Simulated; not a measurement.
# Ni4Y2, a composed functional: a self-consistent calculation at fixed positions

Program: an electronic-structure code (development build), plane waves with its own PAW datasets. The cell is a known structure type with other elements put in, at an estimated volume. It was generated, and needn't be a real material.

## Input

Lengths are in Å, energies in eV and positions fractional. Keys for the starting density, mixing and convergence are left out.

```yaml
crystal:
  lattice:
    - [0.0, 3.668206, 3.668206]
    - [3.668206, 0.0, 3.668206]
    - [3.668206, 3.668206, 0.0]
  atoms:
    - { symbol: Ni, position: [0.625, 0.625, 0.625], spin: 2.0 }
    - { symbol: Ni, position: [0.125, 0.625, 0.625], spin: 2.0 }
    - { symbol: Ni, position: [0.625, 0.625, 0.125], spin: 2.0 }
    - { symbol: Ni, position: [0.625, 0.125, 0.625], spin: 2.0 }
    - { symbol: "Y", position: [0.0, 0.0, 0.0] }
    - { symbol: "Y", position: [0.25, 0.25, 0.25] }
kpoints:
  mp_grid: { grid: [4, 4, 4], shift: [0, 0, 0] }
magnetization:
  spin_polarized: true
scf:
  occupations: { method: fermi_dirac }
hamiltonian:
  pseudopotentials: { kind: paw }
  xc:
    exchange: pbe
    correlation: pbe
    exx: { coeff: 0.25, omega: 0.215 }
basis:
  ecutwfc: 420
```

## Result

- Free energy: -31054.7237 eV per cell, -5175.7873 eV per atom (its zero depends on the PAW datasets)
- Energy extrapolated to zero smearing: -31054.6846 eV per cell
- Valence electrons: 94
- k-points at the start of the run: 8
- Spin: collinear
- Total spin moment of the cell: about -0.1 μB

Electrons near each atom are the smooth valence density's integral over a sphere (radii in Å: Ni 1.38, Y 1.40). The spheres may overlap, only waves up to 11 Å⁻¹ are summed, and the values aren't ionic charges. The spin moments are the program's own, from other spheres that don't overlap.

| Atom | Electrons | Spin moment, μB |
|---|---|---|
| Ni 1 | 17.66 | 0.37 |
| Ni 2 | 17.66 | 0.37 |
| Ni 3 | 17.66 | 0.37 |
| Ni 4 | 17.66 | 0.37 |
| Y 5 | 8.94 | -0.26 |
| Y 6 | 8.94 | -0.26 |

Long-wave Fourier components of the smooth valence density, as its integral over the cell times exp(-iG·r), in electrons:

| h k l | d, Å | Re | Im |
|---|---|---|---|
| 0 1 0 | 4.236 | -14.8 | 14.8 |
| 1 0 0 | 4.236 | -14.8 | 14.8 |
| 0 0 1 | 4.236 | -14.8 | 14.8 |
| 1 1 1 | 4.236 | -14.8 | -14.8 |
| 1 -1 0 | 2.594 | 8.61 | 0.00 |
| 0 1 -1 | 2.594 | 8.61 | 0.00 |
| 1 0 -1 | 2.594 | 8.61 | 0.00 |
| 1 2 1 | 2.594 | 8.61 | 0.00 |
| 2 1 1 | 2.594 | 8.61 | 0.00 |
| 1 1 2 | 2.594 | 8.61 | 0.00 |
| 0 2 1 | 2.212 | 19.5 | 19.5 |
| 1 -1 1 | 2.212 | 19.5 | -19.5 |
| 1 -1 -1 | 2.212 | 19.5 | 19.5 |
| 2 0 1 | 2.212 | 19.5 | 19.5 |

This state isn't known to be the ground state.
